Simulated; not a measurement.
# O4Ag2Ni2, a composed functional +U: a self-consistent calculation at fixed positions

Program: an electronic-structure code (development build), plane waves with its own PAW datasets. The cell is a known structure type with other elements put in, at an estimated volume. It was generated, and needn't be a real material.

## Input

Lengths are in Å, energies in eV and positions fractional. Keys for the starting density, mixing and convergence are left out.

```yaml
crystal:
  lattice:
    - [2.88829541, 0.0, 0.0]
    - [-1.4441477, 2.50134075, 0.0]
    - [0.0, 0.0, 11.78839259]
  atoms:
    - { symbol: O, position: [0.3333, 0.6667, 0.0804] }
    - { symbol: O, position: [0.6666, 0.3333, 0.5804] }
    - { symbol: O, position: [0.3333, 0.6667, 0.4196] }
    - { symbol: O, position: [0.6667, 0.3334, 0.9196] }
    - { symbol: Ag, position: [0.3333, 0.6667, 0.25] }
    - { symbol: Ag, position: [0.6666, 0.3333, 0.75] }
    - { symbol: Ni, position: [0.0, 0.0, 0.0] }
    - { symbol: Ni, position: [0.0, 0.0, 0.5] }
kpoints:
  mp_grid: { grid: [7, 7, 2], shift: [0.0, 0.0, 0.5] }
magnetization:
  spin_polarized: false
scf:
  occupations: { method: fermi_dirac }
  lower_state_search: "off"
hamiltonian:
  pseudopotentials: { kind: paw }
  xc: { exchange: { rpw86: 0.4, b88: 0.6 }, correlation: pbe }
  hubbard:
    projectors: all-electron-ortho-atomic
    sites: [{ species: Ni, l: d, u: 2.66, j: 0.7 }]
basis:
  ecutwfc: 420
```

## Result

- Free energy: -29224.9274 eV per cell, -3653.1159 eV per atom (its zero depends on the PAW datasets)
- Energy extrapolated to zero smearing: -29224.8322 eV per cell
- Valence electrons: 98
- k-points at the start of the run: 49
- Spin: not polarised

Electrons near each atom are the smooth valence density's integral over a sphere (radii in Å: O 0.95, Ag 1.40, Ni 1.38). The spheres may overlap, only waves up to 11 Å⁻¹ are summed, and the values aren't ionic charges.

| Atom | Electrons |
|---|---|
| O 1 | 5.72 |
| O 2 | 5.72 |
| O 3 | 5.72 |
| O 4 | 5.72 |
| Ag 5 | 18.34 |
| Ag 6 | 18.34 |
| Ni 7 | 18.74 |
| Ni 8 | 18.74 |

Eigenvalues of the Hubbard occupation matrices (for one spin):

- Ni 7 3d: 0.60 0.60 0.99 0.99 0.99
- Ni 8 3d: 0.60 0.60 0.99 0.99 0.99

Long-wave Fourier components of the smooth valence density, as its integral over the cell times exp(-iG·r), in electrons:

| h k l | d, Å | Re | Im |
|---|---|---|---|
| 0 0 2 | 5.894 | 11.0 | 0.00 |
| 0 0 4 | 2.947 | 44.1 | 0.00 |
| 0 1 0 | 2.501 | 6.04 | 0.00 |
| 1 0 0 | 2.501 | 6.03 | 0.00 |
| 1 -1 0 | 2.501 | 6.03 | -0.01 |
| 0 1 1 | 2.447 | 24.6 | 0.00 |
| 0 1 -1 | 2.447 | -24.6 | 0.00 |
| 1 0 1 | 2.447 | -24.6 | -0.01 |
| 1 0 -1 | 2.447 | 24.6 | 0.01 |
| 1 -1 1 | 2.447 | 24.6 | 0.01 |
| 1 -1 -1 | 2.447 | -24.6 | -0.01 |
| 0 1 2 | 2.303 | 29.4 | 0.00 |
| 0 1 -2 | 2.303 | 29.4 | 0.00 |
| 1 0 2 | 2.303 | 29.4 | 0.00 |

This state isn't known to be the ground state.
